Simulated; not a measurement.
# V2K2Si2, PBE: a self-consistent calculation at fixed positions

Program: an electronic-structure code (development build), plane waves with its own PAW datasets. The cell is a known structure type with other elements put in, then strained and with its atoms displaced. It was generated, and needn't be a real material.

## Input

Lengths are in Å, energies in eV and positions fractional. Keys for the starting density, mixing and convergence are left out.

```yaml
crystal:
  lattice:
    - [4.157757, 0.003241, -0.001719]
    - [0.003241, 4.138425, -0.00271]
    - [-0.003355, -0.005289, 8.093158]
  atoms:
    - { symbol: V, position: [0.053119, 0.091664, 0.998799] }
    - { symbol: V, position: [0.599337, 0.443314, 0.016787] }
    - { symbol: K, position: [0.47654, 0.940144, 0.636963] }
    - { symbol: K, position: [0.017617, 0.411246, 0.376527] }
    - { symbol: Si, position: [0.505096, 0.991606, 0.229733] }
    - { symbol: Si, position: [0.926844, 0.525974, 0.700732] }
kpoints:
  mp_grid: { grid: [4, 4, 3], shift: [0.5, 0.5, 0.0] }
magnetization:
  spin_polarized: false
scf:
  occupations: { method: fermi_dirac }
  lower_state_search: "off"
hamiltonian:
  pseudopotentials: { kind: paw }
  xc: pbe
basis:
  ecutwfc: 420
```

## Result

- Free energy: -10166.2902 eV per cell, -1694.3817 eV per atom (its zero depends on the PAW datasets)
- Energy extrapolated to zero smearing: -10166.1719 eV per cell
- Valence electrons: 52
- k-points at the start of the run: 24
- Spin: not polarised

Electrons near each atom are the smooth valence density's integral over a sphere (radii in Å: V 1.40, K 1.40, Si 1.40). The spheres may overlap, only waves up to 11 Å⁻¹ are summed, and the values aren't ionic charges.

| Atom | Electrons |
|---|---|
| V 1 | 11.90 |
| V 2 | 11.96 |
| K 3 | 8.03 |
| K 4 | 8.01 |
| Si 5 | 3.18 |
| Si 6 | 3.07 |

Long-wave Fourier components of the smooth valence density, as its integral over the cell times exp(-iG·r), in electrons:

| h k l | d, Å | Re | Im |
|---|---|---|---|
| 0 0 1 | 8.093 | 12.5 | -0.85 |
| 1 0 0 | 4.158 | 1.19 | 2.01 |
| 0 1 0 | 4.138 | -0.49 | -9.69 |
| 0 0 2 | 4.047 | 15.1 | -3.65 |
| 1 0 -1 | 3.700 | 0.15 | 7.71 |
| 1 0 1 | 3.697 | 0.31 | -1.21 |
| 0 1 -1 | 3.687 | 4.20 | -13.2 |
| 0 1 1 | 3.683 | -4.51 | -2.53 |
| 1 1 0 | 2.935 | 2.07 | -13.4 |
| 1 -1 0 | 2.931 | 1.77 | -1.14 |
| 1 0 -2 | 2.901 | 1.29 | -9.10 |
| 1 0 2 | 2.899 | 3.35 | 12.6 |
| 0 1 -2 | 2.895 | -5.46 | -1.03 |
| 0 1 2 | 2.891 | 2.29 | -14.4 |

This state isn't known to be the ground state.
